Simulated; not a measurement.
# Gd2Co4, PBE: a self-consistent calculation at fixed positions

Program: an electronic-structure code (development build), plane waves with its own PAW datasets. The cell is a known structure type with other elements put in, then strained and with its atoms displaced. It was generated, and needn't be a real material.

## Input

Lengths are in Å, energies in eV and positions fractional. Keys for the starting density, mixing and convergence are left out.

```yaml
crystal:
  lattice:
    - [-0.004904, 3.767118, 3.770507]
    - [3.932839, -0.010453, 3.776056]
    - [3.890112, 3.729941, 0.032274]
  atoms:
    - { symbol: Gd, position: [0.028647, 0.020034, 0.972064] }
    - { symbol: Gd, position: [0.251229, 0.266483, 0.235861] }
    - { symbol: Co, position: [0.630067, 0.637861, 0.595087] }
    - { symbol: Co, position: [0.121367, 0.595056, 0.566393] }
    - { symbol: Co, position: [0.62055, 0.619365, 0.083073] }
    - { symbol: Co, position: [0.646322, 0.108005, 0.622428] }
kpoints:
  mp_grid: { grid: [4, 4, 4], shift: [0.0, 0.5, 0.0] }
magnetization:
  spin_polarized: false
scf:
  occupations: { method: fermi_dirac }
  lower_state_search: "off"
hamiltonian:
  pseudopotentials: { kind: paw }
  xc: pbe
basis:
  ecutwfc: 420
```

## Result

- Free energy: -39154.3174 eV per cell, -6525.7196 eV per atom (its zero depends on the PAW datasets)
- Energy extrapolated to zero smearing: -39153.3894 eV per cell
- Valence electrons: 104
- k-points at the start of the run: 32
- Spin: not polarised

Electrons near each atom are the smooth valence density's integral over a sphere (radii in Å: Gd 1.40, Co 1.39). The spheres may overlap, only waves up to 11 Å⁻¹ are summed, and the values aren't ionic charges.

| Atom | Electrons |
|---|---|
| Gd 1 | 15.93 |
| Gd 2 | 15.92 |
| Co 3 | 16.42 |
| Co 4 | 16.48 |
| Co 5 | 16.44 |
| Co 6 | 16.39 |

Long-wave Fourier components of the smooth valence density, as its integral over the cell times exp(-iG·r), in electrons:

| h k l | d, Å | Re | Im |
|---|---|---|---|
| 0 1 0 | 4.416 | -8.87 | 4.96 |
| 1 0 0 | 4.409 | -5.70 | 6.26 |
| 1 1 1 | 4.402 | 3.41 | -14.8 |
| 0 0 1 | 4.352 | -8.78 | 5.92 |
| 0 1 1 | 3.914 | 3.09 | 2.32 |
| 1 1 0 | 3.757 | -3.73 | -2.56 |
| 1 0 1 | 3.753 | -8.77 | -2.43 |
| 1 -1 0 | 2.726 | 19.6 | 5.73 |
| 1 2 1 | 2.724 | 14.7 | 7.78 |
| 1 0 -1 | 2.697 | 19.0 | -1.80 |
| 1 1 2 | 2.692 | 16.4 | 1.04 |
| 2 1 1 | 2.665 | 19.6 | -7.96 |
| 0 1 -1 | 2.646 | 17.8 | -8.17 |
| 0 2 1 | 2.355 | 18.1 | 25.7 |

This state isn't known to be the ground state.
